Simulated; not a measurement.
# Gd2O4, r2SCAN: a self-consistent calculation at fixed positions

Program: an electronic-structure code (development build), plane waves with its own PAW datasets. The cell is a known structure type with other elements put in, at an estimated volume. It was generated, and needn't be a real material.

## Input

Lengths are in Å, energies in eV and positions fractional. Keys for the starting density, mixing and convergence are left out.

```yaml
crystal:
  lattice:
    - [4.59940723, 0.0, 0.0]
    - [0.0, 5.9813883, 0.0]
    - [0.0, 0.0, 3.71407534]
  atoms:
    - { symbol: Gd, position: [0.0, 0.0, 0.0] }
    - { symbol: Gd, position: [0.5, 0.5, 0.5] }
    - { symbol: O, position: [0.12, 0.43, 0.0] }
    - { symbol: O, position: [0.88, 0.57, 0.0] }
    - { symbol: O, position: [0.62, 0.07, 0.5] }
    - { symbol: O, position: [0.38, 0.93, 0.5] }
kpoints:
  mp_grid: { grid: [4, 3, 5], shift: [0.5, 0.5, 0.0] }
magnetization:
  spin_polarized: false
scf:
  occupations: { method: gaussian, width: 0.0803 }
  lower_state_search: standard
hamiltonian:
  pseudopotentials: { kind: paw }
  xc: r2scan
basis:
  ecutwfc: 500
```

## Result

- Free energy: -20951.1303 eV per cell, -3491.8551 eV per atom (its zero depends on the PAW datasets)
- Energy extrapolated to zero smearing: -20951.1279 eV per cell
- Valence electrons: 60
- k-points at the start of the run: 12
- Spin: not polarised

Electrons near each atom are the smooth valence density's integral over a sphere (radii in Å: Gd 1.40, O 0.95). The spheres may overlap, only waves up to 11 Å⁻¹ are summed, and the values aren't ionic charges.

| Atom | Electrons |
|---|---|
| Gd 1 | 15.82 |
| Gd 2 | 15.82 |
| O 3 | 5.80 |
| O 4 | 5.80 |
| O 5 | 5.80 |
| O 6 | 5.80 |

Long-wave Fourier components of the smooth valence density, as its integral over the cell times exp(-iG·r), in electrons:

| h k l | d, Å | Re | Im |
|---|---|---|---|
| 1 1 0 | 3.646 | 11.7 | 0.00 |
| 1 -1 0 | 3.646 | 11.7 | 0.00 |
| 0 1 1 | 3.155 | 5.72 | 0.00 |
| 0 1 -1 | 3.155 | 5.72 | 0.00 |
| 0 2 0 | 2.991 | 32.5 | 0.00 |
| 1 0 1 | 2.890 | 33.2 | 0.00 |
| 1 0 -1 | 2.890 | 33.2 | 0.00 |
| 1 1 1 | 2.602 | -4.69 | 0.00 |
| 1 1 -1 | 2.602 | -4.69 | 0.00 |
| 1 -1 1 | 2.602 | 4.69 | 0.00 |
| 1 -1 -1 | 2.602 | 4.69 | 0.00 |
| 1 2 0 | 2.507 | 8.47 | 0.00 |
| 1 -2 0 | 2.507 | -8.47 | 0.00 |
| 2 0 0 | 2.300 | 16.7 | 0.00 |

This state isn't known to be the ground state.
